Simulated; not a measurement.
# Sm2Tl2, a composed functional: a self-consistent calculation at fixed positions

Program: an electronic-structure code (development build), plane waves with its own PAW datasets. The cell matches entry 1539749 of the Crystallography Open Database, at 1.004 times its volume per atom.

## Input

Lengths are in Å, energies in eV and positions fractional. Keys for the starting density, mixing and convergence are left out.

```yaml
crystal:
  lattice:
    - [5.06392381, 0.0, 0.0]
    - [0.0, 5.06392381, 0.0]
    - [0.0, 0.0, 4.32791748]
  atoms:
    - { symbol: Sm, position: [0.5, 0.5, 0.0], spin: 5.0 }
    - { symbol: Tl, position: [0.0, 0.5, 0.5] }
    - { symbol: Tl, position: [0.5, 0.0, 0.5] }
    - { symbol: Sm, position: [0.0, 0.0, 0.0], spin: -5.0 }
kpoints:
  mp_grid: { grid: [2, 2, 3], shift: [0, 0, 0] }
magnetization:
  spin_polarized: true
scf:
  occupations: { method: methfessel_paxton, width: 0.2028 }
hamiltonian:
  pseudopotentials: { kind: paw }
  xc:
    exchange: pbe
    correlation: pbe
    exx: [{ coeff: 0.239, omega: 0.734 }, { coeff: 0.094 }]
basis:
  ecutwfc: 420
```

## Result

The hybrid ran on the mesh above. Its free energy and density were then corrected to a 4×4×4 mesh, by adding the change that a PBE run showed between the two meshes.

- Free energy: -39385.5420 eV per cell, -9846.3855 eV per atom (its zero depends on the PAW datasets)
- Valence electrons: 58
- Spin: collinear
- Total spin moment of the cell: about 0.0 μB

Electrons near each atom are the smooth valence density's integral over a sphere (radii in Å: Sm 1.40, Tl 1.40). The spheres may overlap, only waves up to 11 Å⁻¹ are summed, and the values aren't ionic charges. The spin moments are the program's own, from other spheres that don't overlap.

| Atom | Electrons | Spin moment, μB |
|---|---|---|
| Sm 1 | 13.83 | 5.93 |
| Tl 2 | 11.42 | 0.00 |
| Tl 3 | 11.42 | 0.00 |
| Sm 4 | 13.83 | -5.93 |

Long-wave Fourier components of the smooth valence density, as its integral over the cell times exp(-iG·r), in electrons:

| h k l | d, Å | Re | Im |
|---|---|---|---|
| 0 0 1 | 4.328 | 4.33 | 0.00 |
| 1 1 0 | 3.581 | 3.81 | 0.00 |
| 1 -1 0 | 3.581 | 3.81 | 0.00 |
| 1 1 1 | 2.759 | 28.6 | 0.00 |
| 1 1 -1 | 2.759 | 28.6 | 0.00 |
| 1 -1 1 | 2.759 | 28.6 | 0.00 |
| 1 -1 -1 | 2.759 | 28.6 | 0.00 |
| 0 2 0 | 2.532 | 26.0 | 0.00 |
| 2 0 0 | 2.532 | 26.0 | 0.00 |
| 1 -2 0 | 2.265 | -0.02 | 0.00 |
| 2 -1 0 | 2.265 | -0.02 | 0.00 |
| 0 2 1 | 2.185 | 3.48 | 0.00 |
| 0 2 -1 | 2.185 | 3.48 | 0.00 |
| 2 0 1 | 2.185 | 3.48 | 0.00 |

This state isn't known to be the ground state. An open f shell has many self-consistent states, and a run often ends in a higher one.
